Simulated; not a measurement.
# Ni2Br4, r2SCAN with spin-orbit coupling: a self-consistent calculation at fixed positions

Program: an electronic-structure code (development build), plane waves with its own PAW datasets. The cell is a known structure type with other elements put in, at an estimated volume. It was generated, and needn't be a real material.

## Input

Lengths are in Å, energies in eV and positions fractional. Keys for the starting density, mixing and convergence are left out.

```yaml
crystal:
  lattice:
    - [-0.121941, 5.179908, -6.090251]
    - [3.583085, -1.726636, 0.0]
    - [0.121941, 1.726636, 6.090251]
  atoms:
    - { symbol: Ni, position: [0.0, 0.0, 0.0], spin: 2, spin_axis: [-0.56584, 0.37739, -0.73308] }
    - { symbol: Ni, position: [0.5, 0.0, 0.5], spin: 2, spin_axis: [-0.56584, 0.37739, -0.73308] }
    - { symbol: Br, position: [0.24498, 0.21879, 0.48385] }
    - { symbol: Br, position: [0.74498, 0.21879, 0.98385] }
    - { symbol: Br, position: [0.25502, 0.78121, 0.01615] }
    - { symbol: Br, position: [0.75502, 0.78121, 0.51615] }
kpoints:
  mp_grid: { grid: [3, 5, 4], shift: [0.5, 0.5, 0.5] }
magnetization:
  noncollinear: true
  spin_orbit: true
scf:
  occupations: { method: cold, width: 0.0532 }
hamiltonian:
  pseudopotentials: { kind: paw_fr }
  xc: r2scan
basis:
  ecutwfc: 500
```

## Result

- Free energy: -22848.5121 eV per cell, -3808.0854 eV per atom (its zero depends on the PAW datasets)
- Energy extrapolated to zero smearing: -22848.5121 eV per cell
- Valence electrons: 64
- k-points at the start of the run: 30
- Spin: spinor wavefunctions
- Total spin moment of the cell: about (-2.3, 1.5, -2.9) μB

Electrons near each atom are the smooth valence density's integral over a sphere (radii in Å: Ni 1.38, Br 1.40). The spheres may overlap, only waves up to 11 Å⁻¹ are summed, and the values aren't ionic charges. The spin moments are the program's own, under a smooth weight round each atom that overlaps its neighbours', so an atom can show some of a neighbour's spin and they needn't add up to the total.

| Atom | Electrons | Spin moment (x, y, z), μB |
|---|---|---|
| Ni 1 | 17.28 | -0.85, 0.57, -1.10 |
| Ni 2 | 17.28 | -0.85, 0.57, -1.10 |
| Br 3 | 6.17 | -0.09, 0.06, -0.12 |
| Br 4 | 6.17 | -0.09, 0.06, -0.12 |
| Br 5 | 6.17 | -0.09, 0.06, -0.12 |
| Br 6 | 6.17 | -0.09, 0.06, -0.12 |

Long-wave Fourier components of the smooth valence density, as the integral over the cell of the density times exp(-iG·r), in electrons:

| h k l | d, Å | Re | Im |
|---|---|---|---|
| 1 0 -1 | 6.090 | 34.5 | 0.00 |
| 0 1 0 | 3.582 | 31.9 | 0.00 |
| 1 -1 -1 | 3.115 | 15.6 | 0.00 |
| 1 1 -1 | 3.061 | 39.0 | 0.00 |
| 2 0 -2 | 3.045 | 15.5 | 0.00 |
| 1 0 1 | 3.020 | 25.3 | 0.00 |
| 2 -1 0 | 3.020 | 25.3 | 0.00 |
| 1 -1 1 | 3.008 | 15.4 | 0.00 |
| 2 0 0 | 3.008 | 15.4 | 0.00 |
| 0 0 2 | 2.480 | 31.4 | 0.00 |
| 3 -1 -1 | 2.480 | 31.4 | 0.00 |
| 0 1 -2 | 2.459 | 24.1 | 0.00 |
| 3 0 -1 | 2.459 | 24.1 | 0.00 |
| 2 -1 -2 | 2.343 | 21.1 | 0.00 |

This state isn't known to be the ground state.
